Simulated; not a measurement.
# Pt3Nb, r2SCAN: a self-consistent calculation at fixed positions

Program: an electronic-structure code (development build), plane waves with its own PAW datasets. The cell is a known structure type with other elements put in, at an estimated volume. It was generated, and needn't be a real material.

## Input

Lengths are in Å, energies in eV and positions fractional. Keys for the starting density, mixing and convergence are left out.

```yaml
crystal:
  lattice:
    - [0.0, 3.90901, 0.0]
    - [3.90901, 0.0, 0.0]
    - [1.954505, 1.954505, -3.969086]
  atoms:
    - { symbol: Pt, position: [0.75, 0.25, 0.5] }
    - { symbol: Pt, position: [0.25, 0.75, 0.5] }
    - { symbol: Pt, position: [0.5, 0.5, 0.0] }
    - { symbol: Nb, position: [0.0, 0.0, 0.0] }
kpoints:
  mp_grid: { grid: [5, 5, 5], shift: [0.0, 0.0, 0.5] }
magnetization:
  spin_polarized: false
scf:
  occupations: { method: fermi_dirac, width: 0.0779 }
  lower_state_search: "off"
hamiltonian:
  pseudopotentials: { kind: paw }
  xc: r2scan
basis:
  ecutwfc: 500
```

## Result

- Free energy: -42176.8158 eV per cell, -10544.2039 eV per atom (its zero depends on the PAW datasets)
- Energy extrapolated to zero smearing: -42176.7945 eV per cell
- Valence electrons: 67
- k-points at the start of the run: 18
- Spin: not polarised

Electrons near each atom are the smooth valence density's integral over a sphere (radii in Å: Pt 1.40, Nb 1.40). The spheres may overlap, only waves up to 11 Å⁻¹ are summed, and the values aren't ionic charges.

| Atom | Electrons |
|---|---|
| Pt 1 | 17.26 |
| Pt 2 | 17.26 |
| Pt 3 | 17.29 |
| Nb 4 | 11.39 |

Long-wave Fourier components of the smooth valence density, as the integral over the cell of the density times exp(-iG·r), in electrons:

| h k l | d, Å | Re | Im |
|---|---|---|---|
| 0 0 1 | 3.969 | -4.66 | 0.00 |
| 0 1 0 | 3.507 | -4.51 | 0.00 |
| 0 1 1 | 3.507 | -4.51 | 0.00 |
| 1 0 0 | 3.507 | -4.51 | 0.00 |
| 1 0 1 | 3.507 | -4.51 | 0.00 |
| 1 1 1 | 2.764 | -3.95 | 0.00 |
| 1 -1 0 | 2.764 | -3.95 | 0.00 |
| 1 1 0 | 2.268 | 28.0 | 0.00 |
| 1 1 2 | 2.268 | 28.0 | 0.00 |
| 1 -1 1 | 2.268 | 28.0 | 0.00 |
| 1 -1 -1 | 2.268 | 28.0 | 0.00 |
| 0 1 2 | 2.191 | -3.13 | 0.00 |
| 0 1 -1 | 2.191 | -3.13 | 0.00 |
| 1 0 2 | 2.191 | -3.13 | 0.00 |

This state isn't known to be the ground state.
